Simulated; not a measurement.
# F5CaPb, PBE: a self-consistent calculation at fixed positions

Program: an electronic-structure code (development build), plane waves with its own PAW datasets. The cell is a crystal's, with a point defect. It was generated, and needn't be a real material.

## Input

Lengths are in Å, energies in eV and positions fractional. Keys for the starting density, mixing and convergence are left out.

```yaml
crystal:
  lattice:
    - [0.013287, 4.311792, 4.386512]
    - [4.305213, 0.058601, 4.341197]
    - [4.411687, 4.372951, -0.047873]
  atoms:
    - { symbol: F, position: [0.254183, 0.72705, 0.224463] }
    - { symbol: F, position: [0.279962, 0.756584, 0.725324] }
    - { symbol: F, position: [0.762885, 0.266394, 0.769512] }
    - { symbol: F, position: [0.187798, 0.275594, 0.790421] }
    - { symbol: F, position: [0.753426, 0.749781, 0.267146] }
    - { symbol: Ca, position: [0.48635, 0.490914, 0.493669] }
    - { symbol: Pb, position: [0.939001, 0.024209, 0.036593] }
kpoints:
  mp_grid: { grid: [4, 4, 4], shift: [0.5, 0.0, 0.0] }
magnetization:
  spin_polarized: false
scf:
  occupations: { method: fermi_dirac }
  lower_state_search: "off"
hamiltonian:
  pseudopotentials: { kind: paw }
  xc: pbe
total_charge: -1
basis:
  ecutwfc: 420
```

## Result

- Free energy: -17767.1332 eV per cell, -2538.1619 eV per atom (its zero depends on the PAW datasets)
- Energy extrapolated to zero smearing: -17767.1332 eV per cell
- Valence electrons: 60
- k-points at the start of the run: 32
- Spin: not polarised

Electrons near each atom are the smooth valence density's integral over a sphere (radii in Å: F 0.96, Ca 1.40, Pb 1.40). The spheres may overlap, only waves up to 11 Å⁻¹ are summed, and the values aren't ionic charges.

| Atom | Electrons |
|---|---|
| F 1 | 6.73 |
| F 2 | 6.69 |
| F 3 | 6.79 |
| F 4 | 6.73 |
| F 5 | 6.76 |
| Ca 6 | 8.58 |
| Pb 7 | 12.34 |

Long-wave Fourier components of the smooth valence density, as its integral over the cell times exp(-iG·r), in electrons:

| h k l | d, Å | Re | Im |
|---|---|---|---|
| 0 0 1 | 5.106 | 4.59 | 3.61 |
| 1 1 1 | 5.033 | 8.20 | 5.01 |
| 1 0 0 | 5.011 | 4.08 | -2.78 |
| 0 1 0 | 4.942 | 0.46 | 4.62 |
| 1 1 0 | 4.387 | 23.0 | 0.05 |
| 0 1 1 | 4.350 | 34.4 | -6.73 |
| 1 0 1 | 4.312 | 23.2 | 2.62 |
| 1 0 -1 | 3.122 | 7.72 | 2.09 |
| 1 1 2 | 3.106 | 8.09 | -4.05 |
| 0 1 -1 | 3.075 | -3.52 | -1.53 |
| 2 1 1 | 3.075 | -3.38 | 2.48 |
| 1 2 1 | 3.057 | 6.66 | 2.53 |
| 1 -1 0 | 3.021 | 5.85 | 8.59 |
| 1 1 -1 | 2.662 | -3.16 | -2.79 |

This state isn't known to be the ground state.
